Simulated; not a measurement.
# Pb2Zr6In, HSE06: a self-consistent calculation at fixed positions

Program: an electronic-structure code (development build), plane waves with its own PAW datasets. The cell is a known structure type with other elements put in, at an estimated volume. It was generated, and needn't be a real material.

## Input

Lengths are in Å, energies in eV and positions fractional. Keys for the starting density, mixing and convergence are left out.

```yaml
crystal:
  lattice:
    - [7.821219, 0.0, 0.0]
    - [-3.910609, 6.773378, 0.0]
    - [0.0, 0.0, 3.658815]
  atoms:
    - { symbol: Pb, position: [0.3333, 0.6667, 0.5] }
    - { symbol: Pb, position: [0.6667, 0.3333, 0.5] }
    - { symbol: Zr, position: [0.5961, 0.0, 0.0] }
    - { symbol: Zr, position: [0.4039, 0.4039, 0.0] }
    - { symbol: Zr, position: [0.0, 0.5961, 0.0] }
    - { symbol: Zr, position: [0.2428, 0.0, 0.5] }
    - { symbol: Zr, position: [0.7572, 0.7572, 0.5] }
    - { symbol: Zr, position: [0.0, 0.2428, 0.5] }
    - { symbol: In, position: [0.0, 0.0, 0.0] }
kpoints:
  mp_grid: { grid: [2, 2, 3], shift: [0, 0, 0] }
magnetization:
  spin_polarized: false
scf:
  occupations: { method: fermi_dirac }
hamiltonian:
  pseudopotentials: { kind: paw }
  xc: hse06
basis:
  ecutwfc: 420
```

## Result

The hybrid ran on the mesh above. Its free energy and density were then corrected to a 3×3×5 mesh, by adding the change that a PBE run showed between the two meshes.

- Free energy: -54539.5378 eV per cell, -6059.9486 eV per atom (its zero depends on the PAW datasets)
- Valence electrons: 113
- k-points at the start of the run: 6
- Spin: not polarised

Electrons near each atom are the smooth valence density's integral over a sphere (radii in Å: Pb 1.40, Zr 1.40, In 1.40). The spheres may overlap, only waves up to 11 Å⁻¹ are summed, and the values aren't ionic charges.

| Atom | Electrons |
|---|---|
| Pb 1 | 12.41 |
| Pb 2 | 12.41 |
| Zr 3 | 9.94 |
| Zr 4 | 9.94 |
| Zr 5 | 9.94 |
| Zr 6 | 10.10 |
| Zr 7 | 10.10 |
| Zr 8 | 10.10 |
| In 9 | 12.30 |

Long-wave Fourier components of the smooth valence density, as its integral over the cell times exp(-iG·r), in electrons:

| h k l | d, Å | Re | Im |
|---|---|---|---|
| 0 1 0 | 6.773 | 3.95 | 0.00 |
| 1 0 0 | 6.773 | 3.95 | 0.00 |
| 1 -1 0 | 6.773 | 3.94 | 0.00 |
| 1 1 0 | 3.911 | 11.4 | 1.24 |
| 1 -2 0 | 3.911 | 11.4 | 1.24 |
| 2 -1 0 | 3.911 | 11.4 | -1.24 |
| 0 0 1 | 3.659 | -9.24 | 0.00 |
| 0 2 0 | 3.387 | 4.68 | 0.00 |
| 2 0 0 | 3.387 | 4.68 | 0.00 |
| 2 -2 0 | 3.387 | 4.70 | 0.00 |
| 0 1 1 | 3.219 | 5.03 | 0.00 |
| 0 1 -1 | 3.219 | 5.03 | 0.00 |
| 1 0 1 | 3.219 | 5.03 | 0.00 |
| 1 0 -1 | 3.219 | 5.03 | 0.00 |

This state isn't known to be the ground state.
